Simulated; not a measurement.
# F6Cs2Ni2, r2SCAN: a self-consistent calculation at fixed positions

Program: an electronic-structure code (development build), plane waves with its own PAW datasets. The cell is a known structure type with other elements put in, at an estimated volume. It was generated, and needn't be a real material.

## Input

Lengths are in Å, energies in eV and positions fractional. Keys for the starting density, mixing and convergence are left out.

```yaml
crystal:
  lattice:
    - [4.25914616, 0.0, 4.25914616]
    - [0.0, 4.25914616, 0.0]
    - [4.25914616, 0.0, -4.25914616]
  atoms:
    - { symbol: F, position: [0.25, 0.0, 0.25] }
    - { symbol: F, position: [0.75, 0.0, 0.75] }
    - { symbol: F, position: [0.0, 0.5, 0.0] }
    - { symbol: F, position: [0.5, 0.5, 0.5] }
    - { symbol: F, position: [0.25, 0.0, 0.75] }
    - { symbol: F, position: [0.75, 0.0, 0.25] }
    - { symbol: Cs, position: [0.0, 0.5, 0.5] }
    - { symbol: Cs, position: [0.5, 0.5, 0.0] }
    - { symbol: Ni, position: [0.0, 0.0, 0.0], spin: 2.0 }
    - { symbol: Ni, position: [0.5, 0.0, 0.5], spin: -2.0 }
kpoints:
  mp_grid: { grid: [3, 4, 3], shift: [0.0, 0.0, 0.0] }
magnetization:
  spin_polarized: true
scf:
  occupations: { method: fermi_dirac }
hamiltonian:
  pseudopotentials: { kind: paw }
  xc: r2scan
basis:
  ecutwfc: 500
```

## Result

- Free energy: -27928.7258 eV per cell, -2792.8726 eV per atom (its zero depends on the PAW datasets)
- Energy extrapolated to zero smearing: -27928.7258 eV per cell
- Valence electrons: 96
- k-points at the start of the run: 9
- Spin: collinear
- Total spin moment of the cell: about 0.0 μB

Electrons near each atom are the smooth valence density's integral over a sphere (radii in Å: F 0.96, Cs 1.40, Ni 1.38). The spheres may overlap, only waves up to 11 Å⁻¹ are summed, and the values aren't ionic charges. The spin moments are the program's own, from other spheres that don't overlap.

| Atom | Electrons | Spin moment, μB |
|---|---|---|
| F 1 | 6.71 | 0.00 |
| F 2 | 6.71 | 0.00 |
| F 3 | 6.71 | 0.05 |
| F 4 | 6.71 | -0.05 |
| F 5 | 6.71 | 0.00 |
| F 6 | 6.71 | 0.00 |
| Cs 7 | 6.76 | 0.00 |
| Cs 8 | 6.76 | 0.00 |
| Ni 9 | 16.98 | 1.74 |
| Ni 10 | 16.98 | -1.74 |

Long-wave Fourier components of the smooth valence density, as the integral over the cell of the density times exp(-iG·r), in electrons:

| h k l | d, Å | Re | Im |
|---|---|---|---|
| 0 1 0 | 4.259 | 32.7 | 0.00 |
| 1 0 1 | 4.259 | 32.7 | 0.00 |
| 1 0 -1 | 4.259 | 32.7 | 0.00 |
| 0 0 2 | 3.012 | 21.7 | 0.00 |
| 1 1 1 | 3.012 | 21.7 | 0.00 |
| 1 1 -1 | 3.012 | 21.7 | 0.00 |
| 1 -1 1 | 3.012 | 21.7 | 0.00 |
| 1 -1 -1 | 3.012 | 21.7 | 0.00 |
| 2 0 0 | 3.012 | 21.7 | 0.00 |
| 0 1 2 | 2.459 | -8.44 | 0.00 |
| 0 1 -2 | 2.459 | -8.44 | 0.00 |
| 2 1 0 | 2.459 | -8.44 | 0.00 |
| 2 -1 0 | 2.459 | -8.44 | 0.00 |
| 0 2 0 | 2.130 | 49.5 | 0.00 |

This state isn't known to be the ground state.
